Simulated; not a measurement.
# ScSe, a composed functional: a self-consistent calculation at fixed positions

Program: an electronic-structure code (development build), plane waves with its own PAW datasets. The cell is a known structure type with other elements put in, then strained and with its atoms displaced. It was generated, and needn't be a real material.

## Input

Lengths are in Å, energies in eV and positions fractional. Keys for the starting density, mixing and convergence are left out.

```yaml
crystal:
  lattice:
    - [-0.03617, 2.579537, 2.696084]
    - [2.583899, 0.009203, 2.650711]
    - [2.600204, 2.550469, -0.007102]
  atoms:
    - { symbol: Sc, position: [0.486648, 0.561544, 0.521598] }
    - { symbol: Se, position: [0.041543, 0.995816, 0.980237] }
kpoints:
  mp_grid: { grid: [6, 6, 6], shift: [0.5, 0.0, 0.0] }
magnetization:
  spin_polarized: false
scf:
  occupations: { method: fermi_dirac, width: 0.0287 }
  lower_state_search: "off"
hamiltonian:
  pseudopotentials: { kind: paw }
  xc: { exchange: { slater: 0.24, pbe: 0.76 }, correlation: pbesol }
basis:
  ecutwfc: 420
```

## Result

- Free energy: -7571.2603 eV per cell, -3785.6302 eV per atom (its zero depends on the PAW datasets)
- Energy extrapolated to zero smearing: -7571.2590 eV per cell
- Valence electrons: 27
- k-points at the start of the run: 108
- Spin: not polarised

Electrons near each atom are the smooth valence density's integral over a sphere (radii in Å: Sc 1.40, Se 1.40). The spheres may overlap, only waves up to 11 Å⁻¹ are summed, and the values aren't ionic charges.

| Atom | Electrons |
|---|---|
| Sc 1 | 9.97 |
| Se 2 | 15.47 |

Long-wave Fourier components of the smooth valence density, as the integral over the cell of the density times exp(-iG·r), in electrons:

| h k l | d, Å | Re | Im |
|---|---|---|---|
| 1 0 0 | 3.061 | 4.24 | -3.44 |
| 0 0 1 | 3.016 | 4.55 | 2.25 |
| 1 1 1 | 3.006 | 5.11 | 1.53 |
| 0 1 0 | 2.993 | 5.03 | 2.72 |
| 1 1 0 | 2.676 | 15.3 | -4.07 |
| 0 1 1 | 2.610 | 14.6 | -1.32 |
| 1 0 1 | 2.560 | 15.1 | -1.61 |
| 1 0 -1 | 1.887 | 10.4 | -1.96 |
| 2 1 1 | 1.864 | 10.2 | -3.91 |
| 1 2 1 | 1.850 | 9.64 | -3.26 |
| 0 1 -1 | 1.837 | 10.6 | -1.59 |
| 1 -1 0 | 1.834 | 9.99 | -0.42 |
| 1 1 2 | 1.821 | 10.0 | -1.80 |
| 2 1 0 | 1.620 | 2.58 | -2.33 |

This state isn't known to be the ground state.
